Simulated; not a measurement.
# Fe2Nd4H2, PBE: a self-consistent calculation at fixed positions

Program: an electronic-structure code (development build), plane waves with its own PAW datasets. The cell is a known structure type with other elements put in, at an estimated volume. It was generated, and needn't be a real material.

## Input

Lengths are in Å, energies in eV and positions fractional. Keys for the starting density, mixing and convergence are left out.

```yaml
crystal:
  lattice:
    - [6.33254799, 0.0, 0.0]
    - [0.0, 5.59475033, 0.0]
    - [0.0, 0.0, 3.85193026]
  atoms:
    - { symbol: Fe, position: [0.0, 0.262, 0.0], spin: 4.0 }
    - { symbol: Fe, position: [0.5, 0.738, 0.5], spin: -4.0 }
    - { symbol: Nd, position: [0.345, 0.509, 0.0], spin: 3.0 }
    - { symbol: Nd, position: [0.845, 0.491, 0.5], spin: -3.0 }
    - { symbol: Nd, position: [0.636, 0.015, 0.0], spin: 3.0 }
    - { symbol: Nd, position: [0.136, 0.985, 0.5], spin: -3.0 }
    - { symbol: H, position: [0.473, 0.215, 0.0] }
    - { symbol: H, position: [0.973, 0.785, 0.5] }
kpoints:
  mp_grid: { grid: [3, 3, 5], shift: [0.5, 0.0, 0.5] }
magnetization:
  spin_polarized: true
scf:
  occupations: { method: cold, width: 0.0606 }
hamiltonian:
  pseudopotentials: { kind: paw }
  xc: pbe
basis:
  ecutwfc: 420
```

## Result

- Free energy: -38310.0626 eV per cell, -4788.7578 eV per atom (its zero depends on the PAW datasets)
- Energy extrapolated to zero smearing: -38310.0607 eV per cell
- Valence electrons: 90
- k-points at the start of the run: 23 (the crystal's symmetry wasn't imposed)
- Spin: collinear
- Total spin moment of the cell: about -11.9 μB

Electrons near each atom are the smooth valence density's integral over a sphere (radii in Å: Fe 1.40, Nd 1.40, H 0.66). The spheres may overlap, only waves up to 11 Å⁻¹ are summed, and the values aren't ionic charges. The spin moments are the program's own, from other spheres that don't overlap.

| Atom | Electrons | Spin moment, μB |
|---|---|---|
| Fe 1 | 16.19 | 1.03 |
| Fe 2 | 16.19 | 1.03 |
| Nd 3 | 12.02 | -2.64 |
| Nd 4 | 12.02 | -2.64 |
| Nd 5 | 12.14 | -2.28 |
| Nd 6 | 12.14 | -2.28 |
| H 7 | 0.98 | -0.01 |
| H 8 | 0.98 | -0.01 |

Long-wave Fourier components of the smooth valence density, as its integral over the cell times exp(-iG·r), in electrons:

| h k l | d, Å | Re | Im |
|---|---|---|---|
| 0 1 0 | 5.595 | -1.83 | 0.00 |
| 1 1 0 | 4.193 | 1.86 | -24.6 |
| 1 -1 0 | 4.193 | -1.86 | 24.6 |
| 1 0 1 | 3.291 | 4.70 | -1.32 |
| 1 0 -1 | 3.291 | 4.70 | -1.32 |
| 0 1 1 | 3.173 | 0.00 | -25.9 |
| 0 1 -1 | 3.173 | 0.00 | -25.9 |
| 2 0 0 | 3.166 | 18.3 | -0.26 |
| 1 1 1 | 2.837 | -3.14 | 19.2 |
| 1 1 -1 | 2.837 | -3.14 | 19.2 |
| 1 -1 1 | 2.837 | -3.14 | 19.2 |
| 1 -1 -1 | 2.837 | -3.14 | 19.2 |
| 0 2 0 | 2.797 | 0.50 | 0.00 |
| 2 1 0 | 2.756 | 1.36 | -22.4 |

This state isn't known to be the ground state. An open f shell has many self-consistent states, and a run often ends in a higher one.
